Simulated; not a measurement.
# Ba2Ti2O6, PBE +U: a self-consistent calculation at fixed positions

Program: an electronic-structure code (development build), plane waves with its own PAW datasets. The cell matches entry 9014756 of the Crystallography Open Database, at 0.961 times its volume per atom.

## Input

Lengths are in Å, energies in eV and positions fractional. Keys for the starting density, mixing and convergence are left out.

```yaml
crystal:
  lattice:
    - [3.96211432, 3.95189922, 0.0]
    - [0.02041045, 3.96208471, 3.95187948]
    - [3.96211432, 0.01018549, 3.95187948]
  atoms:
    - { symbol: Ba, position: [0.0, 0.0, 0.0] }
    - { symbol: Ba, position: [0.5, 0.5, 0.5] }
    - { symbol: Ti, position: [0.243, 0.243, 0.243] }
    - { symbol: Ti, position: [0.743, 0.743, 0.743] }
    - { symbol: O, position: [0.49915, 0.00925, 0.00925] }
    - { symbol: O, position: [0.99915, 0.50925, 0.50925] }
    - { symbol: O, position: [0.00925, 0.49915, 0.00925] }
    - { symbol: O, position: [0.50925, 0.99915, 0.50925] }
    - { symbol: O, position: [0.00925, 0.00925, 0.49915] }
    - { symbol: O, position: [0.50925, 0.50925, 0.99915] }
kpoints:
  mp_grid: { grid: [4, 4, 4], shift: [0.5, 0.5, 0.5] }
magnetization:
  spin_polarized: true
scf:
  occupations: { method: fermi_dirac, width: 0.0964 }
hamiltonian:
  pseudopotentials: { kind: paw }
  xc: pbe
  hubbard: { projectors: atomic, sites: [{ species: Ti, l: d, u_eff: 4.11 }] }
basis:
  ecutwfc: 420
```

## Result

- Free energy: -20309.4459 eV per cell, -2030.9446 eV per atom (its zero depends on the PAW datasets)
- Energy extrapolated to zero smearing: -20309.4459 eV per cell
- Valence electrons: 80
- k-points at the start of the run: 10
- Spin: collinear, with every site's spin moment under 0.01 μB

Electrons near each atom are the smooth valence density's integral over a sphere (radii in Å: Ba 1.40, Ti 1.40, O 0.95). The spheres may overlap, only waves up to 11 Å⁻¹ are summed, and the values aren't ionic charges.

| Atom | Electrons |
|---|---|
| Ba 1 | 7.48 |
| Ba 2 | 7.48 |
| Ti 3 | 12.12 |
| Ti 4 | 12.12 |
| O 5 | 5.76 |
| O 6 | 5.76 |
| O 7 | 5.76 |
| O 8 | 5.76 |
| O 9 | 5.76 |
| O 10 | 5.76 |

Long-wave Fourier components of the smooth valence density, as its integral over the cell times exp(-iG·r), in electrons:

| h k l | d, Å | Re | Im |
|---|---|---|---|
| 1 1 0 | 3.952 | -17.0 | -1.66 |
| 0 1 1 | 3.952 | -17.0 | -1.66 |
| 1 0 1 | 3.952 | -17.0 | -1.66 |
| 1 2 1 | 2.798 | 10.8 | 4.46 |
| 2 1 1 | 2.798 | 10.8 | 4.46 |
| 1 1 2 | 2.798 | 10.8 | 4.46 |
| 0 1 -1 | 2.791 | 10.8 | 0.00 |
| 1 -1 0 | 2.791 | 10.8 | 0.00 |
| 1 0 -1 | 2.791 | 10.8 | 0.00 |
| 2 2 2 | 2.288 | 13.8 | -7.82 |
| 0 2 0 | 2.280 | 13.8 | -2.61 |
| 0 0 2 | 2.280 | 13.8 | -2.61 |
| 2 0 0 | 2.280 | 13.8 | -2.61 |
| 2 2 0 | 1.976 | 28.8 | -1.06 |

This state isn't known to be the ground state.
